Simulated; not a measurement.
# Na5GePt2, a composed functional: a self-consistent calculation at fixed positions

Program: an electronic-structure code (development build), plane waves with its own PAW datasets. The cell is a crystal's, with a point defect. It was generated, and needn't be a real material.

## Input

Lengths are in Å, energies in eV and positions fractional. Keys for the starting density, mixing and convergence are left out.

```yaml
crystal:
  lattice:
    - [5.541947, -0.092624, 0.005565]
    - [-0.092624, 5.411706, 0.042124]
    - [0.005565, 0.042124, 5.556817]
  atoms:
    - { symbol: Na, position: [0.203751, 0.002496, 0.492166] }
    - { symbol: Ge, position: [0.523713, 0.756179, 0.986691] }
    - { symbol: Na, position: [0.740173, 0.012601, 0.46657] }
    - { symbol: Na, position: [0.498697, 0.241946, 0.002103] }
    - { symbol: Na, position: [0.024177, 0.537684, 0.743166] }
    - { symbol: Na, position: [0.979988, 0.528707, 0.275002] }
    - { symbol: Pt, position: [0.050805, 0.064463, 0.994939] }
    - { symbol: Pt, position: [0.482248, 0.521436, 0.503348] }
kpoints:
  mp_grid: { grid: [3, 4, 3], shift: [0.5, 0.5, 0.0] }
magnetization:
  spin_polarized: false
scf:
  occupations: { method: fermi_dirac }
  lower_state_search: "off"
hamiltonian:
  pseudopotentials: { kind: paw }
  xc: { exchange: r2scan, correlation: pbesol }
basis:
  ecutwfc: 500
```

## Result

- Free energy: -36860.3691 eV per cell, -4607.5461 eV per atom (its zero depends on the PAW datasets)
- Energy extrapolated to zero smearing: -36860.3290 eV per cell
- Valence electrons: 95
- k-points at the start of the run: 18
- Spin: not polarised

Electrons near each atom are the smooth valence density's integral over a sphere (radii in Å: Na 1.40, Ge 1.40, Pt 1.40). The spheres may overlap, only waves up to 11 Å⁻¹ are summed, and the values aren't ionic charges.

| Atom | Electrons |
|---|---|
| Na 1 | 8.37 |
| Ge 2 | 12.62 |
| Na 3 | 8.31 |
| Na 4 | 8.50 |
| Na 5 | 8.36 |
| Na 6 | 8.35 |
| Pt 7 | 16.91 |
| Pt 8 | 16.86 |

Long-wave Fourier components of the smooth valence density, as its integral over the cell times exp(-iG·r), in electrons:

| h k l | d, Å | Re | Im |
|---|---|---|---|
| 0 0 1 | 5.556 | 3.07 | -0.22 |
| 1 0 0 | 5.540 | -3.35 | -4.77 |
| 0 1 0 | 5.409 | 0.09 | 2.75 |
| 1 -1 0 | 3.937 | 14.3 | 5.56 |
| 1 0 1 | 3.928 | 8.05 | -2.01 |
| 1 0 -1 | 3.918 | 1.62 | -0.69 |
| 0 1 1 | 3.906 | 12.0 | -4.77 |
| 0 1 -1 | 3.846 | 14.7 | -1.28 |
| 1 1 0 | 3.806 | 8.72 | -9.10 |
| 1 -1 -1 | 3.227 | 2.69 | 1.06 |
| 1 -1 1 | 3.198 | -0.05 | 1.85 |
| 1 1 1 | 3.159 | -5.74 | -9.85 |
| 1 1 -1 | 3.122 | -5.73 | -11.1 |
| 0 0 2 | 2.778 | 35.3 | 6.23 |

This state isn't known to be the ground state.
